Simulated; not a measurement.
# BTmRh3, PBE: a self-consistent calculation at fixed positions

Program: an electronic-structure code (development build), plane waves with its own PAW datasets. The cell matches entry 1511317 of the Crystallography Open Database, at 1.003 times its volume per atom.

## Input

Lengths are in Å, energies in eV and positions fractional. Keys for the starting density, mixing and convergence are left out.

```yaml
crystal:
  lattice:
    - [4.14942337, 0.0, 0.0]
    - [0.0, 4.14942337, 0.0]
    - [0.0, 0.0, 4.14942337]
  atoms:
    - { symbol: B, position: [0.5, 0.5, 0.5] }
    - { symbol: Tm, position: [0.0, 0.0, 0.0] }
    - { symbol: Rh, position: [0.0, 0.5, 0.5] }
    - { symbol: Rh, position: [0.5, 0.0, 0.5] }
    - { symbol: Rh, position: [0.5, 0.5, 0.0] }
kpoints:
  mp_grid: { grid: [4, 4, 4], shift: [0.0, 0.0, 0.0] }
magnetization:
  spin_polarized: true
scf:
  occupations: { method: fermi_dirac }
hamiltonian:
  pseudopotentials: { kind: paw }
  xc: pbe
basis:
  ecutwfc: 420
```

## Result

- Free energy: -32279.4833 eV per cell, -6455.8967 eV per atom (its zero depends on the PAW datasets)
- Energy extrapolated to zero smearing: -32279.3444 eV per cell
- Valence electrons: 77
- k-points at the start of the run: 36 (the crystal's symmetry wasn't imposed)
- Spin: collinear
- Total spin moment of the cell: about 1.9 μB

Electrons near each atom are the smooth valence density's integral over a sphere (radii in Å: B 1.15, Tm 1.40, Rh 1.40). The spheres may overlap, only waves up to 11 Å⁻¹ are summed, and the values aren't ionic charges. The spin moments are the program's own, from other spheres that don't overlap.

| Atom | Electrons | Spin moment, μB |
|---|---|---|
| B 1 | 3.52 | 0.00 |
| Tm 2 | 20.93 | 1.67 |
| Rh 3 | 16.53 | 0.05 |
| Rh 4 | 16.53 | 0.05 |
| Rh 5 | 16.53 | 0.05 |

Long-wave Fourier components of the smooth valence density, as its integral over the cell times exp(-iG·r), in electrons:

| h k l | d, Å | Re | Im |
|---|---|---|---|
| 0 0 1 | 4.149 | 3.18 | 0.00 |
| 0 1 0 | 4.149 | 3.18 | 0.00 |
| 1 0 0 | 4.149 | 3.18 | 0.00 |
| 0 1 1 | 2.934 | 6.27 | 0.00 |
| 0 1 -1 | 2.934 | 6.27 | 0.00 |
| 1 0 1 | 2.934 | 6.27 | 0.00 |
| 1 0 -1 | 2.934 | 6.27 | 0.00 |
| 1 1 0 | 2.934 | 6.27 | 0.00 |
| 1 -1 0 | 2.934 | 6.27 | 0.00 |
| 1 1 1 | 2.396 | 38.1 | 0.00 |
| 1 1 -1 | 2.396 | 38.1 | 0.00 |
| 1 -1 1 | 2.396 | 38.1 | 0.00 |
| 1 -1 -1 | 2.396 | 38.1 | 0.00 |
| 0 0 2 | 2.075 | 33.6 | 0.00 |

This state isn't known to be the ground state. An open f shell has many self-consistent states, and a run often ends in a higher one.
